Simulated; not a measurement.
# Sb2Au2K4, a composed functional: a self-consistent calculation at fixed positions

Program: an electronic-structure code (development build), plane waves with its own PAW datasets. The cell is a known structure type with other elements put in, then strained and with its atoms displaced. It was generated, and needn't be a real material.

## Input

Lengths are in Å, energies in eV and positions fractional. Keys for the starting density, mixing and convergence are left out.

```yaml
crystal:
  lattice:
    - [4.984844, 4.189549, 0.006353]
    - [5.108854, -4.341716, -0.053399]
    - [0.029615, -0.046153, -6.428021]
  atoms:
    - { symbol: Sb, position: [0.195504, 0.773456, 0.806466] }
    - { symbol: Sb, position: [0.790225, 0.183019, 0.299335] }
    - { symbol: Au, position: [0.536309, 0.515886, 0.988452] }
    - { symbol: Au, position: [0.477803, 0.501037, 0.439315] }
    - { symbol: K, position: [0.676143, 0.957503, 0.725144] }
    - { symbol: K, position: [0.339125, 0.032374, 0.274419] }
    - { symbol: K, position: [0.014853, 0.654547, 0.249104] }
    - { symbol: K, position: [0.078551, 0.302589, 0.773975] }
kpoints:
  mp_grid: { grid: [2, 2, 2], shift: [0, 0, 0] }
magnetization:
  spin_polarized: false
scf:
  occupations: { method: gaussian, width: 0.2016 }
hamiltonian:
  pseudopotentials: { kind: paw }
  xc: { preset: r2scan0, exx: 0.341 }
basis:
  ecutwfc: 500
```

## Result

The hybrid ran on the mesh above. Its free energy and density were then corrected to a 3×3×3 mesh, by adding the change that an r2SCAN run showed between the two meshes.

- Free energy: -45489.5460 eV per cell, -5686.1932 eV per atom (its zero depends on the PAW datasets)
- Valence electrons: 104
- k-points at the start of the run: 8
- Spin: not polarised

Electrons near each atom are the smooth valence density's integral over a sphere (radii in Å: Sb 1.40, Au 1.40, K 1.40). The spheres may overlap, only waves up to 11 Å⁻¹ are summed, and the values aren't ionic charges.

| Atom | Electrons |
|---|---|
| Sb 1 | 13.09 |
| Sb 2 | 13.08 |
| Au 3 | 17.73 |
| Au 4 | 17.73 |
| K 5 | 7.84 |
| K 6 | 7.85 |
| K 7 | 7.85 |
| K 8 | 7.83 |

Long-wave Fourier components of the smooth valence density, as the integral over the cell of the density times exp(-iG·r), in electrons:

| h k l | d, Å | Re | Im |
|---|---|---|---|
| 0 1 0 | 6.610 | -18.7 | 2.40 |
| 0 0 1 | 6.427 | 0.59 | -5.37 |
| 1 0 0 | 6.420 | -18.8 | -2.12 |
| 1 1 0 | 5.045 | 37.1 | 2.91 |
| 0 1 1 | 4.647 | -16.9 | 11.0 |
| 0 1 -1 | 4.570 | 8.44 | 4.66 |
| 1 0 -1 | 4.553 | -9.69 | -7.58 |
| 1 0 1 | 4.532 | 12.8 | 2.81 |
| 1 -1 0 | 4.264 | 3.77 | 3.76 |
| 1 1 1 | 3.986 | 2.79 | -12.6 |
| 1 1 -1 | 3.951 | -0.08 | -0.99 |
| 1 -1 -1 | 3.576 | 10.4 | -7.03 |
| 1 -1 1 | 3.530 | -8.57 | -5.64 |
| 0 2 0 | 3.305 | 13.2 | -8.22 |

This state isn't known to be the ground state.
